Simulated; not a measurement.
# HoNi2Si2, PBE: a self-consistent calculation at fixed positions

Program: an electronic-structure code (development build), plane waves with its own PAW datasets. The cell is a known structure type with other elements put in, then strained and with its atoms displaced. It was generated, and needn't be a real material.

## Input

Lengths are in Å, energies in eV and positions fractional. Keys for the starting density, mixing and convergence are left out.

```yaml
crystal:
  lattice:
    - [0.000279, 4.031904, 0.000329]
    - [4.030461, 0.000279, -0.000249]
    - [2.015671, 2.015694, -4.868276]
  atoms:
    - { symbol: Ho, position: [0.992858, 0.974152, 0.025225] }
    - { symbol: Ni, position: [0.755405, 0.26009, 0.50716] }
    - { symbol: Ni, position: [0.263616, 0.764609, 0.506349] }
    - { symbol: Si, position: [0.35943, 0.384298, 0.256108] }
    - { symbol: Si, position: [0.615197, 0.639642, 0.731] }
kpoints:
  mp_grid: { grid: [5, 5, 4], shift: [0.5, 0.5, 0.0] }
magnetization:
  spin_polarized: false
scf:
  occupations: { method: fermi_dirac }
  lower_state_search: "off"
hamiltonian:
  pseudopotentials: { kind: paw }
  xc: pbe
basis:
  ecutwfc: 420
```

## Result

- Free energy: -24271.7266 eV per cell, -4854.3453 eV per atom (its zero depends on the PAW datasets)
- Energy extrapolated to zero smearing: -24271.3443 eV per cell
- Valence electrons: 65
- k-points at the start of the run: 51
- Spin: not polarised

Electrons near each atom are the smooth valence density's integral over a sphere (radii in Å: Ho 1.40, Ni 1.38, Si 1.40). The spheres may overlap, only waves up to 11 Å⁻¹ are summed, and the values aren't ionic charges.

| Atom | Electrons |
|---|---|
| Ho 1 | 18.93 |
| Ni 2 | 17.88 |
| Ni 3 | 17.89 |
| Si 4 | 3.59 |
| Si 5 | 3.73 |

Long-wave Fourier components of the smooth valence density, as the integral over the cell of the density times exp(-iG·r), in electrons:

| h k l | d, Å | Re | Im |
|---|---|---|---|
| 0 0 1 | 4.868 | -15.4 | -1.39 |
| 1 0 0 | 3.725 | 12.2 | 0.53 |
| 1 0 1 | 3.725 | 13.7 | -2.12 |
| 0 1 1 | 3.724 | 12.8 | 0.20 |
| 0 1 0 | 3.724 | 13.2 | 2.67 |
| 1 1 1 | 2.851 | -11.2 | 5.52 |
| 1 -1 0 | 2.850 | -11.8 | -1.70 |
| 1 0 -1 | 2.528 | 13.2 | 2.44 |
| 1 0 2 | 2.528 | 11.8 | -2.95 |
| 0 1 2 | 2.528 | 12.9 | -1.85 |
| 0 1 -1 | 2.528 | 11.7 | 3.67 |
| 1 1 0 | 2.460 | 35.4 | -0.98 |
| 1 1 2 | 2.460 | 35.1 | -6.68 |
| 1 -1 -1 | 2.460 | 35.8 | 1.91 |

This state isn't known to be the ground state. Spin polarisation was switched off, and a magnetic state may lie much lower.
